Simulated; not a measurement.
# B2Ti2Ho, a composed functional: a self-consistent calculation at fixed positions

Program: an electronic-structure code (development build), plane waves with its own PAW datasets. The cell is a known structure type with other elements put in, at an estimated volume. It was generated, and needn't be a real material.

## Input

Lengths are in Å, energies in eV and positions fractional. Keys for the starting density, mixing and convergence are left out.

```yaml
crystal:
  lattice:
    - [0.0, 3.60925185, 0.0]
    - [3.60925185, 0.0, 0.0]
    - [1.80462592, 1.80462592, -4.82239879]
  atoms:
    - { symbol: B, position: [0.375, 0.375, 0.25] }
    - { symbol: B, position: [0.625, 0.625, 0.75] }
    - { symbol: Ti, position: [0.75, 0.25, 0.5], spin: 1.0 }
    - { symbol: Ti, position: [0.25, 0.75, 0.5], spin: -1.0 }
    - { symbol: Ho, position: [0.0, 0.0, 0.0], spin: 4.0 }
kpoints:
  mp_grid: { grid: [5, 5, 4], shift: [0, 0, 0] }
magnetization:
  spin_polarized: true
scf:
  occupations: { method: fermi_dirac }
hamiltonian:
  pseudopotentials: { kind: paw }
  xc: { preset: r2scan0, exx: 0.304 }
basis:
  ecutwfc: 500
```

## Result

- Free energy: -16646.0171 eV per cell, -3329.2034 eV per atom (its zero depends on the PAW datasets)
- Energy extrapolated to zero smearing: -16646.0140 eV per cell
- Valence electrons: 51
- k-points at the start of the run: 33
- Spin: collinear
- Total spin moment of the cell: about 5.1 μB

Electrons near each atom are the smooth valence density's integral over a sphere (radii in Å: B 1.15, Ti 1.40, Ho 1.40). The spheres may overlap, only waves up to 11 Å⁻¹ are summed, and the values aren't ionic charges. The spin moments are the program's own, from other spheres that don't overlap.

| Atom | Electrons | Spin moment, μB |
|---|---|---|
| B 1 | 3.10 | -0.07 |
| B 2 | 3.10 | -0.07 |
| Ti 3 | 11.70 | 0.35 |
| Ti 4 | 11.70 | 0.35 |
| Ho 5 | 18.93 | 4.05 |

Long-wave Fourier components of the smooth valence density, as its integral over the cell times exp(-iG·r), in electrons:

| h k l | d, Å | Re | Im |
|---|---|---|---|
| 0 0 1 | 4.822 | -2.22 | 0.00 |
| 0 1 0 | 3.380 | 12.1 | 0.00 |
| 0 1 1 | 3.380 | 12.1 | 0.00 |
| 1 0 0 | 3.380 | 12.1 | 0.00 |
| 1 0 1 | 3.380 | 12.1 | 0.00 |
| 1 1 1 | 2.552 | 1.45 | 0.00 |
| 1 -1 0 | 2.552 | 1.45 | 0.00 |
| 0 0 2 | 2.411 | 21.0 | 0.00 |
| 0 1 2 | 2.401 | 12.7 | 0.00 |
| 0 1 -1 | 2.401 | 12.7 | 0.00 |
| 1 0 2 | 2.401 | 12.7 | 0.00 |
| 1 0 -1 | 2.401 | 12.7 | 0.00 |
| 1 1 2 | 2.256 | 21.5 | 0.00 |
| 1 -1 1 | 2.256 | 21.5 | 0.00 |

This state isn't known to be the ground state. A hybrid can settle in a wrong state on a partly filled d or f shell, so these values are doubtful.
